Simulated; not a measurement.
# Ru, a composed functional: a self-consistent calculation at fixed positions

Program: an electronic-structure code (development build), plane waves with its own PAW datasets. The cell is a known structure type with other elements put in, then strained and with its atoms displaced. It was generated, and needn't be a real material.

## Input

Lengths are in Å, energies in eV and positions fractional. Keys for the starting density, mixing and convergence are left out.

```yaml
crystal:
  lattice:
    - [0.003393, 1.878832, 1.840434]
    - [1.99693, -0.036662, 1.88049]
    - [1.970687, 1.892644, -0.01042]
  atoms:
    - { symbol: Ru, position: [0.950144, 0.077442, 0.893816], spin: 2.0 }
kpoints:
  mp_grid: { grid: [8, 8, 8], shift: [0, 0, 0] }
magnetization:
  spin_polarized: true
scf:
  occupations: { method: fermi_dirac }
hamiltonian:
  pseudopotentials: { kind: paw }
  xc: { exchange: pbesol, correlation: pbesol, exx: { coeff: 0.305 } }
basis:
  ecutwfc: 420
```

## Result

- Free energy: -5839.0625 eV per cell, -5839.0625 eV per atom (its zero depends on the PAW datasets)
- Energy extrapolated to zero smearing: -5839.0610 eV per cell
- Valence electrons: 16
- k-points at the start of the run: 260
- Spin: collinear
- Total spin moment of the cell: about 0.6 μB

Electrons near each atom are the smooth valence density's integral over a sphere (radii in Å: Ru 1.40). The spheres may overlap, only waves up to 11 Å⁻¹ are summed, and the values aren't ionic charges. The spin moments are the program's own, from other spheres that don't overlap.

| Atom | Electrons | Spin moment, μB |
|---|---|---|
| Ru 1 | 15.31 | 0.60 |

Long-wave Fourier components of the smooth valence density, as its integral over the cell times exp(-iG·r), in electrons:

| h k l | d, Å | Re | Im |
|---|---|---|---|
| 0 1 0 | 2.252 | 6.06 | -3.21 |
| 0 0 1 | 2.212 | 5.24 | 4.13 |
| 1 1 1 | 2.194 | 5.81 | 3.13 |
| 1 0 0 | 2.188 | 6.25 | 2.02 |
| 0 1 1 | 1.982 | 5.52 | 1.01 |
| 1 0 1 | 1.903 | 2.91 | 4.34 |
| 1 1 0 | 1.865 | 4.96 | -0.87 |
| 1 -1 0 | 1.381 | 1.70 | 1.75 |
| 1 2 1 | 1.369 | 2.37 | 0.02 |
| 1 1 2 | 1.365 | 0.93 | 2.15 |
| 0 1 -1 | 1.350 | 0.92 | -2.07 |
| 1 0 -1 | 1.348 | 2.10 | -0.78 |
| 2 1 1 | 1.315 | 1.42 | 1.49 |
| 0 2 1 | 1.196 | 1.32 | -0.42 |

This state isn't known to be the ground state.
